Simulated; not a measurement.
# FCu2Mn, PBE: a self-consistent calculation at fixed positions

Program: an electronic-structure code (development build), plane waves with its own PAW datasets. The cell is a known structure type with other elements put in, then strained and with its atoms displaced. It was generated, and needn't be a real material.

## Input

Lengths are in Å, energies in eV and positions fractional. Keys for the starting density, mixing and convergence are left out.

```yaml
crystal:
  lattice:
    - [-0.01086, 2.894321, 2.900743]
    - [2.873811, -0.007032, 2.896915]
    - [2.829918, 2.8466, 0.036862]
  atoms:
    - { symbol: F, position: [0.018428, 0.024891, 0.045634] }
    - { symbol: Cu, position: [0.308324, 0.25029, 0.186443] }
    - { symbol: Cu, position: [0.794961, 0.684056, 0.77986] }
    - { symbol: Mn, position: [0.445017, 0.575538, 0.469924] }
kpoints:
  mp_grid: { grid: [5, 5, 6], shift: [0.0, 0.0, 0.0] }
magnetization:
  spin_polarized: false
scf:
  occupations: { method: fermi_dirac }
  lower_state_search: "off"
hamiltonian:
  pseudopotentials: { kind: paw }
  xc: pbe
basis:
  ecutwfc: 420
```

## Result

- Free energy: -17952.0645 eV per cell, -4488.0161 eV per atom (its zero depends on the PAW datasets)
- Energy extrapolated to zero smearing: -17951.9329 eV per cell
- Valence electrons: 60
- k-points at the start of the run: 76
- Spin: not polarised

Electrons near each atom are the smooth valence density's integral over a sphere (radii in Å: F 0.96, Cu 1.40, Mn 1.40). The spheres may overlap, only waves up to 11 Å⁻¹ are summed, and the values aren't ionic charges.

| Atom | Electrons |
|---|---|
| F 1 | 6.64 |
| Cu 2 | 18.65 |
| Cu 3 | 18.70 |
| Mn 4 | 14.66 |

Long-wave Fourier components of the smooth valence density, as its integral over the cell times exp(-iG·r), in electrons:

| h k l | d, Å | Re | Im |
|---|---|---|---|
| 1 0 0 | 3.338 | -5.95 | -3.99 |
| 0 1 0 | 3.333 | -10.3 | 2.89 |
| 1 1 1 | 3.321 | -7.48 | -3.60 |
| 0 0 1 | 3.265 | 3.38 | -2.69 |
| 1 1 0 | 2.880 | -12.3 | 0.56 |
| 1 0 1 | 2.873 | -13.3 | 9.13 |
| 0 1 1 | 2.857 | -12.5 | -13.8 |
| 2 1 1 | 2.049 | 32.1 | -7.15 |
| 1 -1 0 | 2.046 | 29.0 | -5.72 |
| 1 2 1 | 2.040 | 32.4 | -1.37 |
| 0 1 -1 | 2.020 | 29.9 | -2.15 |
| 1 0 -1 | 2.016 | 31.0 | -7.15 |
| 1 1 2 | 2.007 | 31.3 | 0.89 |
| 2 0 1 | 1.746 | -4.76 | -4.53 |

This state isn't known to be the ground state.
